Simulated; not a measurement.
# O8Ba, a composed functional: a self-consistent calculation at fixed positions

Program: an electronic-structure code (development build), plane waves with its own PAW datasets. The system is an isolated atom, molecule or cluster in a periodic box.

## Input

Lengths are in Å, energies in eV and positions fractional. Keys for the starting density, mixing and convergence are left out.

```yaml
crystal:
  lattice:
    - [13.817227, 0.0, 0.0]
    - [0.0, 14.144343, 0.0]
    - [0.0, 0.0, 13.549082]
  atoms:
    - { symbol: O, position: [0.353988484, 0.504423479, 0.360994135] }
    - { symbol: O, position: [0.646011516, 0.503962542, 0.626340564] }
    - { symbol: O, position: [0.583610751, 0.654198226, 0.397864311] }
    - { symbol: O, position: [0.607912522, 0.465197162, 0.363228382] }
    - { symbol: Ba, position: [0.491589218, 0.534596197, 0.50906567] }
    - { symbol: O, position: [0.356523814, 0.649926526, 0.4638354] }
    - { symbol: O, position: [0.52282458, 0.650397704, 0.639005865] }
    - { symbol: O, position: [0.371479903, 0.471083179, 0.630391706] }
    - { symbol: O, position: [0.464640417, 0.345801774, 0.521944421] }
kpoints:
  mp_grid: { grid: [1, 1, 1], shift: [0.0, 0.0, 0.0] }
magnetization:
  spin_polarized: false
scf:
  occupations: { method: methfessel_paxton, width: 0.1359 }
  lower_state_search: "off"
hamiltonian:
  pseudopotentials: { kind: paw }
  xc: { exchange: r2scan, correlation: pbe }
basis:
  ecutwfc: 500
```

## Result

- Free energy: -10464.4242 eV per cell, -1162.7138 eV per atom (its zero depends on the PAW datasets)
- Energy extrapolated to zero smearing: -10464.4012 eV per cell
- Valence electrons: 58
- k-points at the start of the run: 1
- Spin: not polarised

Electrons near each atom are the smooth valence density's integral over a sphere (radii in Å: O 0.95, Ba 1.40). The spheres may overlap, only waves up to 11 Å⁻¹ are summed, and the values aren't ionic charges.

| Atom | Electrons |
|---|---|
| O 1 | 5.08 |
| O 2 | 5.11 |
| O 3 | 5.12 |
| O 4 | 5.10 |
| Ba 5 | 7.38 |
| O 6 | 5.13 |
| O 7 | 5.16 |
| O 8 | 5.14 |
| O 9 | 5.11 |

Long-wave Fourier components of the smooth valence density, as its integral over the cell times exp(-iG·r), in electrons:

| h k l | d, Å | Re | Im |
|---|---|---|---|
| 0 1 0 | 14.144 | -46.2 | 9.57 |
| 1 0 0 | 13.817 | -45.5 | -3.19 |
| 0 0 1 | 13.549 | -45.2 | 0.52 |
| 1 1 0 | 9.884 | 35.1 | -5.13 |
| 1 -1 0 | 9.884 | 35.8 | 9.70 |
| 0 1 1 | 9.784 | 36.0 | -7.61 |
| 0 1 -1 | 9.784 | 34.5 | -6.87 |
| 1 0 1 | 9.674 | 35.1 | 2.34 |
| 1 0 -1 | 9.674 | 36.6 | 4.75 |
| 1 1 1 | 7.985 | -26.8 | 2.13 |
| 1 1 -1 | 7.985 | -28.9 | 3.63 |
| 1 -1 1 | 7.985 | -26.5 | -5.47 |
| 1 -1 -1 | 7.985 | -28.3 | -9.61 |
| 0 2 0 | 7.072 | 21.2 | -10.3 |

This state isn't known to be the ground state.
